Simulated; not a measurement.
# F6KYCs2, PBE: a self-consistent calculation at fixed positions

Program: an electronic-structure code (development build), plane waves with its own PAW datasets. The cell is strained, with displaced atoms. It was generated, and needn't be a real material.

## Input

Lengths are in Å, energies in eV and positions fractional. Keys for the starting density, mixing and convergence are left out.

```yaml
crystal:
  lattice:
    - [0.141487, 4.677415, 4.588445]
    - [4.583101, 0.207323, 4.522609]
    - [4.871761, 4.900239, -0.081337]
  atoms:
    - { symbol: F, position: [0.769203, 0.236363, 0.222041] }
    - { symbol: F, position: [0.225059, 0.770716, 0.244426] }
    - { symbol: F, position: [0.221681, 0.769389, 0.771651] }
    - { symbol: F, position: [0.750817, 0.247813, 0.769125] }
    - { symbol: F, position: [0.233909, 0.210433, 0.78161] }
    - { symbol: F, position: [0.777937, 0.785043, 0.218334] }
    - { symbol: K, position: [0.516041, 0.503531, 0.488415] }
    - { symbol: "Y", position: [0.002394, 0.986965, 0.995106] }
    - { symbol: Cs, position: [0.256537, 0.260479, 0.253526] }
    - { symbol: Cs, position: [0.74079, 0.748453, 0.760743] }
kpoints:
  mp_grid: { grid: [4, 4, 3], shift: [0.5, 0.5, 0.0] }
magnetization:
  spin_polarized: false
scf:
  occupations: { method: fermi_dirac }
  lower_state_search: "off"
hamiltonian:
  pseudopotentials: { kind: paw }
  xc: pbe
basis:
  ecutwfc: 420
```

## Result

- Free energy: -21594.1864 eV per cell, -2159.4186 eV per atom (its zero depends on the PAW datasets)
- Energy extrapolated to zero smearing: -21594.1864 eV per cell
- Valence electrons: 80
- k-points at the start of the run: 24
- Spin: not polarised

Electrons near each atom are the smooth valence density's integral over a sphere (radii in Å: F 0.96, K 1.40, Y 1.40, Cs 1.40). The spheres may overlap, only waves up to 11 Å⁻¹ are summed, and the values aren't ionic charges.

| Atom | Electrons |
|---|---|
| F 1 | 6.71 |
| F 2 | 6.70 |
| F 3 | 6.74 |
| F 4 | 6.71 |
| F 5 | 6.73 |
| F 6 | 6.77 |
| K 7 | 7.94 |
| Y 8 | 9.37 |
| Cs 9 | 6.70 |
| Cs 10 | 6.70 |

Long-wave Fourier components of the smooth valence density, as its integral over the cell times exp(-iG·r), in electrons:

| h k l | d, Å | Re | Im |
|---|---|---|---|
| 0 0 1 | 5.588 | 7.06 | -0.29 |
| 1 1 1 | 5.458 | 6.66 | 0.99 |
| 1 0 0 | 5.247 | 5.23 | 0.66 |
| 0 1 0 | 5.147 | 5.81 | 0.72 |
| 1 0 1 | 4.670 | 16.5 | 0.05 |
| 0 1 1 | 4.640 | 16.8 | 0.82 |
| 1 1 0 | 4.595 | 17.3 | 0.52 |
| 1 1 2 | 3.454 | 8.07 | 0.01 |
| 1 0 -1 | 3.318 | 7.96 | 0.86 |
| 0 1 -1 | 3.277 | 7.89 | -0.53 |
| 2 1 1 | 3.273 | 7.33 | 0.03 |
| 1 2 1 | 3.214 | 7.46 | -1.02 |
| 1 -1 0 | 3.150 | 6.61 | -3.33 |
| 0 1 2 | 2.897 | -1.61 | -0.06 |

This state isn't known to be the ground state.
